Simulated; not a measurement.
# In2Co3S2, RPBE: a self-consistent calculation at fixed positions

Program: an electronic-structure code (development build), plane waves with its own PAW datasets. The cell is a slab in vacuum. It was generated, and needn't be a real material.

## Input

Lengths are in Å, energies in eV and positions fractional. Keys for the starting density, mixing and convergence are left out.

```yaml
crystal:
  lattice:
    - [5.503232, 0.0, 0.0]
    - [-2.642846, 5.003048, 0.0]
    - [0.0, 0.0, 13.111029]
  atoms:
    - { symbol: In, position: [0.910345, 0.990821, 0.029978] }
    - { symbol: Co, position: [0.465855, 0.577766, 0.057486] }
    - { symbol: Co, position: [0.735385, 0.659284, 0.208089] }
    - { symbol: Co, position: [0.921286, 0.553205, 0.039959] }
    - { symbol: S, position: [0.929139, 0.082399, 0.288114] }
    - { symbol: S, position: [0.546411, 0.279806, 0.136878] }
    - { symbol: In, position: [0.244165, 0.674438, 0.229617] }
kpoints:
  mp_grid: { grid: [4, 4, 1], shift: [0.5, 0.5, 0.0] }
magnetization:
  spin_polarized: false
scf:
  occupations: { method: fermi_dirac, width: 0.0736 }
  lower_state_search: "off"
hamiltonian:
  pseudopotentials: { kind: paw }
  xc: rpbe
basis:
  ecutwfc: 420
```

## Result

- Free energy: -28412.7498 eV per cell, -4058.9643 eV per atom (its zero depends on the PAW datasets)
- Energy extrapolated to zero smearing: -28412.6293 eV per cell
- Valence electrons: 89
- k-points at the start of the run: 8
- Spin: not polarised

Electrons near each atom are the smooth valence density's integral over a sphere (radii in Å: In 1.40, Co 1.39, S 1.32). The spheres may overlap, only waves up to 11 Å⁻¹ are summed, and the values aren't ionic charges.

| Atom | Electrons |
|---|---|
| In 1 | 11.42 |
| Co 2 | 16.60 |
| Co 3 | 16.76 |
| Co 4 | 16.41 |
| S 5 | 5.07 |
| S 6 | 5.44 |
| In 7 | 11.26 |

Long-wave Fourier components of the smooth valence density, as its integral over the cell times exp(-iG·r), in electrons:

| h k l | d, Å | Re | Im |
|---|---|---|---|
| 0 0 1 | 13.111 | 52.3 | -50.9 |
| 0 0 2 | 6.556 | 6.43 | -35.8 |
| 0 1 0 | 5.003 | -26.9 | 27.8 |
| 1 0 0 | 4.866 | 6.03 | 17.4 |
| 1 -1 0 | 4.777 | 16.4 | 0.29 |
| 0 1 1 | 4.674 | -0.72 | 29.4 |
| 0 1 -1 | 4.674 | -39.5 | -1.39 |
| 1 0 1 | 4.562 | 12.2 | 12.4 |
| 1 0 -1 | 4.562 | -5.23 | 11.5 |
| 1 -1 1 | 4.489 | 10.2 | -10.6 |
| 1 -1 -1 | 4.489 | 11.3 | 7.25 |
| 0 0 3 | 4.370 | 10.8 | -8.09 |
| 0 1 2 | 3.977 | 7.66 | 12.1 |
| 0 1 -2 | 3.977 | -16.9 | -25.0 |

This state isn't known to be the ground state.
